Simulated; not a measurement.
# Ni4Sn2, revPBE +U: a self-consistent calculation at fixed positions

Program: an electronic-structure code (development build), plane waves with its own PAW datasets. The cell is a known structure type with other elements put in, then strained and with its atoms displaced. It was generated, and needn't be a real material.

## Input

Lengths are in Å, energies in eV and positions fractional. Keys for the starting density, mixing and convergence are left out.

```yaml
crystal:
  lattice:
    - [2.172651, 3.782144, -0.014875]
    - [-2.152894, 3.770738, -0.018753]
    - [0.004869, -0.02438, 5.429712]
  atoms:
    - { symbol: Ni, position: [0.023335, 0.98799, 0.994424] }
    - { symbol: Ni, position: [1.3e-05, 0.003132, 0.512307] }
    - { symbol: Sn, position: [0.320095, 0.352801, 0.249273] }
    - { symbol: Sn, position: [0.682566, 0.656096, 0.756574] }
    - { symbol: Ni, position: [0.348899, 0.324974, 0.75952] }
    - { symbol: Ni, position: [0.672364, 0.677293, 0.253196] }
kpoints:
  mp_grid: { grid: [5, 5, 4], shift: [0.5, 0.0, 0.0] }
magnetization:
  spin_polarized: false
scf:
  occupations: { method: fermi_dirac }
  lower_state_search: "off"
hamiltonian:
  pseudopotentials: { kind: paw }
  xc: revpbe
  hubbard: { projectors: atomic, sites: [{ species: Ni, l: d, u_eff: 1.23 }] }
basis:
  ecutwfc: 420
```

## Result

- Free energy: -35432.7570 eV per cell, -5905.4595 eV per atom (its zero depends on the PAW datasets)
- Energy extrapolated to zero smearing: -35432.6986 eV per cell
- Valence electrons: 100
- k-points at the start of the run: 51
- Spin: not polarised

Electrons near each atom are the smooth valence density's integral over a sphere (radii in Å: Ni 1.38, Sn 1.40). The spheres may overlap, only waves up to 11 Å⁻¹ are summed, and the values aren't ionic charges.

| Atom | Electrons |
|---|---|
| Ni 1 | 17.48 |
| Ni 2 | 17.45 |
| Sn 3 | 12.37 |
| Sn 4 | 12.40 |
| Ni 5 | 17.81 |
| Ni 6 | 17.78 |

Eigenvalues of the Hubbard occupation matrices (for one spin):

- Ni 1 3d: 0.90 0.90 0.92 0.93 0.93
- Ni 2 3d: 0.90 0.90 0.92 0.93 0.93
- Ni 5 3d: 0.91 0.92 0.92 0.94 0.94
- Ni 6 3d: 0.91 0.92 0.92 0.94 0.94

Long-wave Fourier components of the smooth valence density, as its integral over the cell times exp(-iG·r), in electrons:

| h k l | d, Å | Re | Im |
|---|---|---|---|
| 0 0 1 | 5.429 | 1.22 | 1.81 |
| 1 1 0 | 3.776 | 4.64 | 0.15 |
| 1 0 0 | 3.762 | 5.98 | -1.07 |
| 0 1 0 | 3.745 | 5.34 | 1.24 |
| 1 1 -1 | 3.113 | 8.56 | -2.81 |
| 1 0 -1 | 3.096 | -9.04 | -2.79 |
| 0 1 -1 | 3.091 | -11.6 | -1.19 |
| 1 0 1 | 3.088 | 7.79 | -2.56 |
| 1 1 1 | 3.087 | -9.41 | 2.79 |
| 0 1 1 | 3.074 | 10.7 | 2.36 |
| 0 0 2 | 2.715 | -15.0 | 1.53 |
| 1 1 -2 | 2.214 | 40.6 | 0.01 |
| 1 0 -2 | 2.204 | 38.8 | -0.39 |
| 0 1 -2 | 2.204 | 39.1 | 2.33 |

This state isn't known to be the ground state.
